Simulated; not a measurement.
# Co2Sb2, r2SCAN: a self-consistent calculation at fixed positions

Program: an electronic-structure code (development build), plane waves with its own PAW datasets. The cell is a known structure type with other elements put in, at an estimated volume. It was generated, and needn't be a real material.

## Input

Lengths are in Å, energies in eV and positions fractional. Keys for the starting density, mixing and convergence are left out.

```yaml
crystal:
  lattice:
    - [2.67819693, 2.67819693, 0.0]
    - [-2.67819693, 2.67819693, 0.0]
    - [0.0, 0.0, 5.35639385]
  atoms:
    - { symbol: Co, position: [0.0, 0.0, 0.0], spin: 4.0 }
    - { symbol: Co, position: [0.5, 0.5, 0.5], spin: 4.0 }
    - { symbol: Sb, position: [0.0, 0.0, 0.5] }
    - { symbol: Sb, position: [0.5, 0.5, 0.0] }
kpoints:
  mp_grid: { grid: [5, 5, 4], shift: [0.0, 0.0, 0.0] }
magnetization:
  spin_polarized: true
scf:
  occupations: { method: fermi_dirac }
hamiltonian:
  pseudopotentials: { kind: paw }
  xc: r2scan
basis:
  ecutwfc: 500
```

## Result

- Free energy: -23259.9287 eV per cell, -5814.9822 eV per atom (its zero depends on the PAW datasets)
- Energy extrapolated to zero smearing: -23259.8817 eV per cell
- Valence electrons: 64
- k-points at the start of the run: 51 (the crystal's symmetry wasn't imposed)
- Spin: collinear
- Total spin moment of the cell: about 0.0 μB

Electrons near each atom are the smooth valence density's integral over a sphere (radii in Å: Co 1.39, Sb 1.40). The spheres may overlap, only waves up to 11 Å⁻¹ are summed, and the values aren't ionic charges. The spin moments are the program's own, from other spheres that don't overlap.

| Atom | Electrons | Spin moment, μB |
|---|---|---|
| Co 1 | 16.54 | -1.43 |
| Co 2 | 16.54 | 1.43 |
| Sb 3 | 13.20 | -0.04 |
| Sb 4 | 13.20 | 0.04 |

Long-wave Fourier components of the smooth valence density, as the integral over the cell of the density times exp(-iG·r), in electrons:

| h k l | d, Å | Re | Im |
|---|---|---|---|
| 1 0 1 | 3.092 | 7.43 | 0.00 |
| 1 0 -1 | 3.092 | 7.43 | 0.00 |
| 0 1 1 | 3.092 | 7.43 | 0.00 |
| 0 1 -1 | 3.092 | 7.43 | 0.00 |
| 1 -1 0 | 2.678 | 39.6 | 0.00 |
| 1 1 0 | 2.678 | 39.6 | 0.00 |
| 0 0 2 | 2.678 | 39.6 | 0.00 |
| 2 0 0 | 1.894 | 29.2 | 0.00 |
| 0 2 0 | 1.894 | 29.2 | 0.00 |
| 1 -1 2 | 1.894 | 29.2 | 0.00 |
| 1 -1 -2 | 1.894 | 29.2 | 0.00 |
| 1 1 2 | 1.894 | 29.2 | 0.00 |
| 1 1 -2 | 1.894 | 29.2 | 0.00 |
| 2 -1 1 | 1.615 | 6.76 | 0.00 |

This state isn't known to be the ground state.
